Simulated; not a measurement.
# B2Na6Se6, r2SCAN: a self-consistent calculation at fixed positions

Program: an electronic-structure code (development build), plane waves with its own PAW datasets. The cell is a known structure type with other elements put in, then strained and with its atoms displaced. It was generated, and needn't be a real material.

## Input

Lengths are in Å, energies in eV and positions fractional. Keys for the starting density, mixing and convergence are left out.

```yaml
crystal:
  lattice:
    - [0.017697, 6.92946, -0.01215]
    - [6.199611, -3.448992, 0.00343]
    - [-2.037762, 3.473043, -7.676958]
  atoms:
    - { symbol: B, position: [0.915593, 0.746179, 0.74404] }
    - { symbol: B, position: [0.083732, 0.266723, 0.269535] }
    - { symbol: Na, position: [0.611561, 0.29834, 0.487779] }
    - { symbol: Na, position: [0.808475, 0.201851, 0.999494] }
    - { symbol: Na, position: [0.330665, 0.676918, 0.506822] }
    - { symbol: Na, position: [0.191086, 0.796322, 0.982362] }
    - { symbol: Se, position: [0.626111, 0.712078, 0.747022] }
    - { symbol: Se, position: [0.33037, 0.241221, 0.24485] }
    - { symbol: Na, position: [0.488651, 0.462662, 0.99613] }
    - { symbol: Na, position: [0.01405, 0.987344, 0.494574] }
    - { symbol: Se, position: [0.205579, 0.000512, 0.724081] }
    - { symbol: Se, position: [0.940447, 0.48405, 0.752927] }
    - { symbol: Se, position: [0.797123, 0.954458, 0.249508] }
    - { symbol: Se, position: [0.059725, 0.501934, 0.244257] }
kpoints:
  mp_grid: { grid: [3, 3, 3], shift: [0.5, 0.5, 0.0] }
magnetization:
  spin_polarized: false
scf:
  occupations: { method: gaussian, width: 0.0135 }
  lower_state_search: "off"
hamiltonian:
  pseudopotentials: { kind: paw }
  xc: r2scan
basis:
  ecutwfc: 500
```

## Result

- Free energy: -42125.5059 eV per cell, -3008.9647 eV per atom (its zero depends on the PAW datasets)
- Energy extrapolated to zero smearing: -42125.5059 eV per cell
- Valence electrons: 156
- k-points at the start of the run: 14
- Spin: not polarised

Electrons near each atom are the smooth valence density's integral over a sphere (radii in Å: B 1.15, Na 1.40, Se 1.40). The spheres may overlap, only waves up to 11 Å⁻¹ are summed, and the values aren't ionic charges.

| Atom | Electrons |
|---|---|
| B 1 | 3.05 |
| B 2 | 3.36 |
| Na 3 | 8.22 |
| Na 4 | 8.20 |
| Na 5 | 8.33 |
| Na 6 | 8.27 |
| Se 7 | 15.30 |
| Se 8 | 15.53 |
| Na 9 | 8.27 |
| Na 10 | 8.26 |
| Se 11 | 15.28 |
| Se 12 | 15.26 |
| Se 13 | 15.09 |
| Se 14 | 15.35 |

Long-wave Fourier components of the smooth valence density, as its integral over the cell times exp(-iG·r), in electrons:

| h k l | d, Å | Re | Im |
|---|---|---|---|
| 0 0 1 | 7.672 | -1.84 | 0.37 |
| 0 1 0 | 5.999 | -4.45 | 0.80 |
| 1 0 0 | 5.857 | 17.7 | -5.46 |
| 1 -1 1 | 5.842 | 17.3 | -2.11 |
| 0 1 -1 | 5.456 | 20.3 | 1.15 |
| 1 0 1 | 5.375 | -6.96 | 0.46 |
| 1 -1 0 | 5.343 | 6.58 | -3.97 |
| 0 1 1 | 4.227 | -33.4 | -5.87 |
| 1 -1 2 | 4.168 | -15.1 | -5.28 |
| 1 0 -1 | 4.164 | 5.44 | 6.31 |
| 0 0 2 | 3.836 | -35.0 | -2.55 |
| 0 1 -2 | 3.692 | 2.14 | -0.61 |
| 1 0 2 | 3.675 | -25.7 | -1.61 |
| 1 -1 -1 | 3.658 | -24.8 | 6.56 |

This state isn't known to be the ground state.
